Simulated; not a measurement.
# Gd2Pb2Au2, r2SCAN: a self-consistent calculation at fixed positions

Program: an electronic-structure code (development build), plane waves with its own PAW datasets. The cell is disordered. It was generated, and needn't be a real material.

## Input

Lengths are in Å, energies in eV and positions fractional. Keys for the starting density, mixing and convergence are left out.

```yaml
crystal:
  lattice:
    - [4.716028, 0.760825, 0.195348]
    - [-0.71924, 5.244382, 0.275003]
    - [0.299778, -0.517134, 6.142375]
  atoms:
    - { symbol: Gd, position: [0.871821, 0.08563, 0.822854] }
    - { symbol: Gd, position: [0.416672, 0.238124, 0.467031] }
    - { symbol: Pb, position: [0.949325, 0.944327, 0.282452] }
    - { symbol: Pb, position: [0.894637, 0.577058, 0.581735] }
    - { symbol: Au, position: [0.09399, 0.471565, 0.124743] }
    - { symbol: Au, position: [0.380795, 0.730742, 0.821931] }
kpoints:
  mp_grid: { grid: [4, 4, 3], shift: [0.5, 0.0, 0.5] }
magnetization:
  spin_polarized: false
scf:
  occupations: { method: fermi_dirac, width: 0.0146 }
  lower_state_search: standard
hamiltonian:
  pseudopotentials: { kind: paw }
  xc: r2scan
basis:
  ecutwfc: 500
```

## Result

- Free energy: -68845.9530 eV per cell, -11474.3255 eV per atom (its zero depends on the PAW datasets)
- Energy extrapolated to zero smearing: -68845.9513 eV per cell
- Valence electrons: 102
- k-points at the start of the run: 24
- Spin: not polarised

Electrons near each atom are the smooth valence density's integral over a sphere (radii in Å: Gd 1.40, Pb 1.40, Au 1.40). The spheres may overlap, only waves up to 11 Å⁻¹ are summed, and the values aren't ionic charges.

| Atom | Electrons |
|---|---|
| Gd 1 | 15.96 |
| Gd 2 | 15.95 |
| Pb 3 | 12.31 |
| Pb 4 | 12.33 |
| Au 5 | 17.96 |
| Au 6 | 17.90 |

Long-wave Fourier components of the smooth valence density, as its integral over the cell times exp(-iG·r), in electrons:

| h k l | d, Å | Re | Im |
|---|---|---|---|
| 0 0 1 | 6.149 | -1.64 | 8.14 |
| 0 1 0 | 5.295 | -3.47 | 0.09 |
| 1 0 0 | 4.766 | 17.6 | -6.29 |
| 0 1 -1 | 4.094 | 9.25 | 4.51 |
| 0 1 1 | 3.935 | -11.5 | 14.6 |
| 1 0 1 | 3.914 | 3.72 | -17.9 |
| 1 0 -1 | 3.635 | 15.8 | 7.08 |
| 1 1 0 | 3.594 | 0.98 | 13.6 |
| 1 -1 0 | 3.493 | -4.34 | 12.8 |
| 1 -1 1 | 3.150 | -22.8 | 22.6 |
| 1 1 1 | 3.145 | 27.5 | 9.91 |
| 0 0 2 | 3.075 | -7.15 | 6.60 |
| 1 1 -1 | 3.062 | -2.93 | -24.1 |
| 1 -1 -1 | 2.935 | -0.34 | 36.9 |

This state isn't known to be the ground state.
